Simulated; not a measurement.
# O6Li2Cd2, r2SCAN: a self-consistent calculation at fixed positions

Program: an electronic-structure code (development build), plane waves with its own PAW datasets. The cell is a known structure type with other elements put in, at an estimated volume. It was generated, and needn't be a real material.

## Input

Lengths are in Å, energies in eV and positions fractional. Keys for the starting density, mixing and convergence are left out.

```yaml
crystal:
  lattice:
    - [5.037208, 0.0, 0.0]
    - [-2.518604, 4.362352, 0.0]
    - [0.0, 0.0, 4.753991]
  atoms:
    - { symbol: O, position: [0.3425, 0.094, 0.9152] }
    - { symbol: O, position: [0.2485, 0.3425, 0.4152] }
    - { symbol: O, position: [0.906, 0.2485, 0.9152] }
    - { symbol: O, position: [0.6575, 0.906, 0.4152] }
    - { symbol: O, position: [0.7515, 0.6575, 0.9152] }
    - { symbol: O, position: [0.094, 0.7515, 0.4152] }
    - { symbol: Li, position: [0.0, 0.0, 0.661] }
    - { symbol: Li, position: [0.0, 0.0, 0.161] }
    - { symbol: Cd, position: [0.3333, 0.6667, 0.25] }
    - { symbol: Cd, position: [0.6666, 0.3333, 0.75] }
kpoints:
  mp_grid: { grid: [4, 4, 4], shift: [0.0, 0.0, 0.0] }
magnetization:
  spin_polarized: false
scf:
  occupations: { method: gaussian, width: 0.0206 }
  lower_state_search: "off"
hamiltonian:
  pseudopotentials: { kind: paw }
  xc: r2scan
basis:
  ecutwfc: 500
```

## Result

- Free energy: -20333.9798 eV per cell, -2033.3980 eV per atom (its zero depends on the PAW datasets)
- Energy extrapolated to zero smearing: -20333.9786 eV per cell
- Valence electrons: 82
- k-points at the start of the run: 36
- Spin: not polarised

Electrons near each atom are the smooth valence density's integral over a sphere (radii in Å: O 0.95, Li 1.40, Cd 1.40). The spheres may overlap, only waves up to 11 Å⁻¹ are summed, and the values aren't ionic charges.

| Atom | Electrons |
|---|---|
| O 1 | 5.81 |
| O 2 | 5.81 |
| O 3 | 5.81 |
| O 4 | 5.81 |
| O 5 | 5.81 |
| O 6 | 5.81 |
| Li 7 | 4.36 |
| Li 8 | 4.36 |
| Cd 9 | 21.09 |
| Cd 10 | 21.09 |

Long-wave Fourier components of the smooth valence density, as its integral over the cell times exp(-iG·r), in electrons:

| h k l | d, Å | Re | Im |
|---|---|---|---|
| 0 1 0 | 4.362 | -8.37 | 0.00 |
| 1 0 0 | 4.362 | -8.37 | 0.00 |
| 1 -1 0 | 4.362 | -8.37 | 0.00 |
| 0 1 1 | 3.214 | 27.2 | -5.81 |
| 0 1 -1 | 3.214 | -27.2 | -5.81 |
| 1 0 1 | 3.214 | -27.2 | 5.80 |
| 1 0 -1 | 3.214 | 27.2 | 5.81 |
| 1 -1 1 | 3.214 | 27.2 | -5.80 |
| 1 -1 -1 | 3.214 | -27.2 | -5.81 |
| 1 1 0 | 2.519 | 17.2 | 0.01 |
| 1 -2 0 | 2.519 | 17.2 | 0.01 |
| 2 -1 0 | 2.519 | 17.2 | 0.01 |
| 0 0 2 | 2.377 | -13.1 | 16.2 |
| 1 1 1 | 2.226 | 6.24 | -10.4 |

This state isn't known to be the ground state.
